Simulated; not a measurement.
# Gd3Sn2Se10, PBE: a self-consistent calculation at fixed positions

Program: an electronic-structure code (development build), plane waves with its own PAW datasets. The cell is a crystal's, with a point defect. It was generated, and needn't be a real material.

## Input

Lengths are in Å, energies in eV and positions fractional. Keys for the starting density, mixing and convergence are left out.

```yaml
crystal:
  lattice:
    - [8.155054, -0.064838, -0.025702]
    - [-0.094663, 11.867232, -0.196332]
    - [-0.012702, -0.066459, 4.070906]
  atoms:
    - { symbol: Gd, position: [0.459794, 0.179718, 0.507292] }
    - { symbol: Gd, position: [0.535383, 0.82473, 0.505108] }
    - { symbol: Gd, position: [0.033618, 0.671915, 0.494982] }
    - { symbol: Sn, position: [0.998387, 0.002391, 0.996769] }
    - { symbol: Sn, position: [0.487951, 0.498062, 0.987622] }
    - { symbol: Se, position: [0.827434, 0.087895, 0.476307] }
    - { symbol: Se, position: [0.176691, 0.90876, 0.500261] }
    - { symbol: Se, position: [0.3318, 0.411259, 0.50785] }
    - { symbol: Se, position: [0.667541, 0.588808, 0.504609] }
    - { symbol: Se, position: [0.168922, 0.197212, 0.968371] }
    - { symbol: Se, position: [0.8313, 0.798269, 0.996613] }
    - { symbol: Se, position: [0.664601, 0.303249, 0.029777] }
    - { symbol: Se, position: [0.322782, 0.695078, 0.006684] }
    - { symbol: Se, position: [0.507967, 0.001539, 0.012962] }
    - { symbol: Se, position: [0.000866, 0.502907, 0.994972] }
kpoints:
  mp_grid: { grid: [3, 2, 5], shift: [0.5, 0.5, 0.5] }
magnetization:
  spin_polarized: false
scf:
  occupations: { method: fermi_dirac }
  lower_state_search: "off"
hamiltonian:
  pseudopotentials: { kind: paw }
  xc: pbe
basis:
  ecutwfc: 420
```

## Result

- Free energy: -94728.0097 eV per cell, -6315.2006 eV per atom (its zero depends on the PAW datasets)
- Energy extrapolated to zero smearing: -94726.7484 eV per cell
- Valence electrons: 242
- k-points at the start of the run: 15
- Spin: not polarised

Electrons near each atom are the smooth valence density's integral over a sphere (radii in Å: Gd 1.40, Sn 1.40, Se 1.40). The spheres may overlap, only waves up to 11 Å⁻¹ are summed, and the values aren't ionic charges.

| Atom | Electrons |
|---|---|
| Gd 1 | 15.75 |
| Gd 2 | 15.76 |
| Gd 3 | 15.78 |
| Sn 4 | 12.20 |
| Sn 5 | 12.27 |
| Se 6 | 14.90 |
| Se 7 | 14.98 |
| Se 8 | 15.00 |
| Se 9 | 14.98 |
| Se 10 | 14.85 |
| Se 11 | 14.99 |
| Se 12 | 14.88 |
| Se 13 | 15.01 |
| Se 14 | 14.99 |
| Se 15 | 14.80 |

Long-wave Fourier components of the smooth valence density, as its integral over the cell times exp(-iG·r), in electrons:

| h k l | d, Å | Re | Im |
|---|---|---|---|
| 0 1 0 | 11.861 | 6.25 | 15.0 |
| 1 0 0 | 8.154 | -16.4 | -4.83 |
| 1 -1 0 | 6.771 | 10.3 | -11.7 |
| 1 1 0 | 6.670 | 3.69 | 18.1 |
| 0 2 0 | 5.931 | 4.63 | -13.5 |
| 1 -2 0 | 4.833 | 1.76 | 15.8 |
| 1 2 0 | 4.760 | 14.1 | -11.4 |
| 2 0 0 | 4.077 | 25.1 | -5.06 |
| 0 0 1 | 4.069 | 6.32 | -0.05 |
| 0 3 0 | 3.954 | -11.5 | -1.20 |
| 0 1 -1 | 3.889 | -5.47 | -8.96 |
| 2 -1 0 | 3.875 | 6.37 | -7.53 |
| 2 1 0 | 3.837 | 0.39 | 8.75 |
| 0 1 1 | 3.811 | -5.33 | -12.6 |

This state isn't known to be the ground state.
